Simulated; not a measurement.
# Eu4S8Si2, a composed functional: a self-consistent calculation at fixed positions

Program: an electronic-structure code (development build), plane waves with its own PAW datasets. The cell is a slab in vacuum. It was generated, and needn't be a real material.

## Input

Lengths are in Å, energies in eV and positions fractional. Keys for the starting density, mixing and convergence are left out.

```yaml
crystal:
  lattice:
    - [6.576351, 0.0, 0.0]
    - [-0.013808, -6.486387, 0.0]
    - [0.0, 0.0, 23.9123887]
  atoms:
    - { symbol: Eu, position: [0.271881, 0.673499, 0.430035] }
    - { symbol: Eu, position: [0.757935, 0.090015, 0.45230729] }
    - { symbol: S, position: [0.004212, 0.990023, 0.35927469] }
    - { symbol: S, position: [0.493959, 0.756384, 0.5212441] }
    - { symbol: S, position: [0.015699, 0.765011, 0.52642545] }
    - { symbol: S, position: [0.505542, 0.990288, 0.35546428] }
    - { symbol: S, position: [0.267918, 0.050073, 0.64453572] }
    - { symbol: S, position: [0.747931, 0.306857, 0.55667785] }
    - { symbol: Eu, position: [0.263533, 0.44754, 0.58088347] }
    - { symbol: Eu, position: [0.746102, 0.923894, 0.62453088] }
    - { symbol: S, position: [0.244672, 0.244943, 0.46451068] }
    - { symbol: S, position: [0.749904, 0.526171, 0.42357006] }
    - { symbol: Si, position: [0.265932, 0.168106, 0.37392087] }
    - { symbol: Si, position: [0.746673, 0.571077, 0.50632731] }
kpoints:
  mp_grid: { grid: [3, 3, 1], shift: [0.5, 0.0, 0.0] }
magnetization:
  spin_polarized: false
scf:
  occupations: { method: cold, width: 0.1952 }
  lower_state_search: "off"
hamiltonian:
  pseudopotentials: { kind: paw }
  xc: { exchange: rpbe, correlation: pbe }
efield:
  axis: 3
  dipole_correction: true
  amplitude: -0.077
basis:
  ecutwfc: 420
```

## Result

- Free energy: -43618.7372 eV per cell, -3115.6241 eV per atom (its zero depends on the PAW datasets)
- Energy extrapolated to zero smearing: -43618.6788 eV per cell
- Valence electrons: 124
- k-points at the start of the run: 5
- Spin: not polarised

Electrons near each atom are the smooth valence density's integral over a sphere (radii in Å: Eu 1.40, S 1.32, Si 1.40). The spheres may overlap, only waves up to 11 Å⁻¹ are summed, and the values aren't ionic charges.

| Atom | Electrons |
|---|---|
| Eu 1 | 14.69 |
| Eu 2 | 14.68 |
| S 3 | 5.40 |
| S 4 | 5.57 |
| S 5 | 5.43 |
| S 6 | 5.47 |
| S 7 | 5.14 |
| S 8 | 5.49 |
| Eu 9 | 14.68 |
| Eu 10 | 14.67 |
| S 11 | 5.38 |
| S 12 | 5.51 |
| Si 13 | 3.90 |
| Si 14 | 4.38 |

Long-wave Fourier components of the smooth valence density, as its integral over the cell times exp(-iG·r), in electrons:

| h k l | d, Å | Re | Im |
|---|---|---|---|
| 0 0 1 | 23.912 | -104 | 0.41 |
| 0 0 2 | 11.956 | 55.6 | 0.70 |
| 0 0 3 | 7.971 | -6.88 | -4.22 |
| 1 0 0 | 6.576 | -3.74 | -0.95 |
| 0 1 0 | 6.486 | 13.0 | 5.64 |
| 1 0 1 | 6.341 | -0.25 | -0.05 |
| 1 0 -1 | 6.341 | 6.03 | 0.68 |
| 0 1 1 | 6.260 | -5.15 | -6.48 |
| 0 1 -1 | 6.260 | -5.56 | -3.25 |
| 0 0 4 | 5.978 | -20.9 | 9.80 |
| 1 0 2 | 5.762 | 2.88 | 1.50 |
| 1 0 -2 | 5.762 | -4.82 | 0.56 |
| 0 1 2 | 5.701 | -11.5 | 6.61 |
| 0 1 -2 | 5.701 | -9.32 | -1.04 |

This state isn't known to be the ground state.
